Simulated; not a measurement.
# Rh4Tb2, PBE: a self-consistent calculation at fixed positions

Program: an electronic-structure code (development build), plane waves with its own PAW datasets. The cell is a known structure type with other elements put in, at an estimated volume. It was generated, and needn't be a real material.

## Input

Lengths are in Å, energies in eV and positions fractional. Keys for the starting density, mixing and convergence are left out.

```yaml
crystal:
  lattice:
    - [0.0, 3.727605, 3.727605]
    - [3.727605, 0.0, 3.727605]
    - [3.727605, 3.727605, 0.0]
  atoms:
    - { symbol: Rh, position: [0.625, 0.625, 0.625] }
    - { symbol: Rh, position: [0.125, 0.625, 0.625] }
    - { symbol: Rh, position: [0.625, 0.625, 0.125] }
    - { symbol: Rh, position: [0.625, 0.125, 0.625] }
    - { symbol: Tb, position: [0.0, 0.0, 0.0] }
    - { symbol: Tb, position: [0.25, 0.25, 0.25] }
kpoints:
  mp_grid: { grid: [4, 4, 4], shift: [0.0, 0.0, 0.0] }
magnetization:
  spin_polarized: false
scf:
  occupations: { method: methfessel_paxton, width: 0.1072 }
  lower_state_search: "off"
hamiltonian:
  pseudopotentials: { kind: paw }
  xc: pbe
basis:
  ecutwfc: 420
```

## Result

- Free energy: -45491.7828 eV per cell, -7581.9638 eV per atom (its zero depends on the PAW datasets)
- Energy extrapolated to zero smearing: -45491.7709 eV per cell
- Valence electrons: 106
- k-points at the start of the run: 8
- Spin: not polarised

Electrons near each atom are the smooth valence density's integral over a sphere (radii in Å: Rh 1.40, Tb 1.40). The spheres may overlap, only waves up to 11 Å⁻¹ are summed, and the values aren't ionic charges.

| Atom | Electrons |
|---|---|
| Rh 1 | 16.43 |
| Rh 2 | 16.43 |
| Rh 3 | 16.43 |
| Rh 4 | 16.43 |
| Tb 5 | 17.00 |
| Tb 6 | 17.00 |

Long-wave Fourier components of the smooth valence density, as its integral over the cell times exp(-iG·r), in electrons:

| h k l | d, Å | Re | Im |
|---|---|---|---|
| 1 1 1 | 4.304 | -4.48 | -4.48 |
| 0 0 1 | 4.304 | -4.48 | 4.48 |
| 0 1 0 | 4.304 | -4.48 | 4.48 |
| 1 0 0 | 4.304 | -4.48 | 4.48 |
| 1 1 2 | 2.636 | 20.8 | 0.00 |
| 1 2 1 | 2.636 | 20.8 | 0.00 |
| 1 -1 0 | 2.636 | 20.8 | 0.00 |
| 2 1 1 | 2.636 | 20.8 | 0.00 |
| 0 1 -1 | 2.636 | 20.8 | 0.00 |
| 1 0 -1 | 2.636 | 20.8 | 0.00 |
| 1 2 2 | 2.248 | 20.0 | -20.0 |
| 1 -1 1 | 2.248 | 20.0 | -20.0 |
| 1 -1 -1 | 2.248 | 20.0 | 20.0 |
| 2 1 2 | 2.248 | 20.0 | -20.0 |

A later search on this cell and these settings reached a state 3.4 meV per atom lower, so the state above isn't the ground state.
